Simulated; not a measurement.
# B2TmGa3Sb3, r2SCAN: a self-consistent calculation at fixed positions

Program: an electronic-structure code (development build), plane waves with its own PAW datasets. The cell is a stack of two films. It was generated, and needn't be a real material.

## Input

Lengths are in Å, energies in eV and positions fractional. Keys for the starting density, mixing and convergence are left out.

```yaml
crystal:
  lattice:
    - [3.687694, -0.024514, -0.091712]
    - [1.871119, -4.268106, -0.030817]
    - [-0.326715, -0.048155, 13.506256]
  atoms:
    - { symbol: B, position: [0.967756, 0.316651, 0.054458] }
    - { symbol: B, position: [0.390807, 0.43969, 0.107424] }
    - { symbol: Tm, position: [0.669047, 0.882904, 0.077167] }
    - { symbol: Ga, position: [0.0195, 0.494571, 0.294541] }
    - { symbol: Ga, position: [0.354212, 0.846367, 0.559263] }
    - { symbol: Ga, position: [0.677261, 0.184684, 0.82123] }
    - { symbol: Sb, position: [0.352717, 0.837915, 0.35177] }
    - { symbol: Sb, position: [0.679784, 0.180476, 0.622298] }
    - { symbol: Sb, position: [0.014243, 0.501081, 0.884697] }
kpoints:
  mp_grid: { grid: [5, 4, 2], shift: [0.0, 0.0, 0.5] }
magnetization:
  spin_polarized: false
scf:
  occupations: { method: fermi_dirac }
  lower_state_search: standard
hamiltonian:
  pseudopotentials: { kind: paw }
  xc: r2scan
basis:
  ecutwfc: 500
```

## Result

- Free energy: -44099.5421 eV per cell, -4899.9491 eV per atom (its zero depends on the PAW datasets)
- Energy extrapolated to zero smearing: -44099.3652 eV per cell
- Valence electrons: 113
- k-points at the start of the run: 20
- Spin: not polarised

Electrons near each atom are the smooth valence density's integral over a sphere (radii in Å: B 1.15, Tm 1.40, Ga 1.40, Sb 1.40). The spheres may overlap, only waves up to 11 Å⁻¹ are summed, and the values aren't ionic charges.

| Atom | Electrons |
|---|---|
| B 1 | 2.64 |
| B 2 | 2.54 |
| Tm 3 | 21.01 |
| Ga 4 | 12.06 |
| Ga 5 | 12.12 |
| Ga 6 | 12.21 |
| Sb 7 | 13.22 |
| Sb 8 | 13.26 |
| Sb 9 | 13.31 |

Long-wave Fourier components of the smooth valence density, as its integral over the cell times exp(-iG·r), in electrons:

| h k l | d, Å | Re | Im |
|---|---|---|---|
| 0 0 1 | 13.494 | 6.76 | -1.31 |
| 0 0 2 | 6.747 | 3.91 | -1.33 |
| 0 0 3 | 4.498 | 7.16 | 5.95 |
| 0 1 0 | 4.255 | 10.1 | 7.90 |
| 0 1 1 | 4.067 | 18.1 | 0.58 |
| 0 1 -1 | 4.050 | -30.2 | -4.29 |
| 0 1 2 | 3.612 | 17.0 | -9.52 |
| 0 1 -2 | 3.587 | 10.7 | 38.2 |
| 1 1 0 | 3.397 | -15.7 | 3.58 |
| 0 0 4 | 3.373 | -31.6 | -49.5 |
| 1 0 0 | 3.365 | -8.62 | 13.9 |
| 1 1 -1 | 3.328 | -12.2 | -1.43 |
| 1 0 -1 | 3.302 | 19.5 | 23.9 |
| 1 1 1 | 3.262 | -36.8 | 34.0 |

This state isn't known to be the ground state.
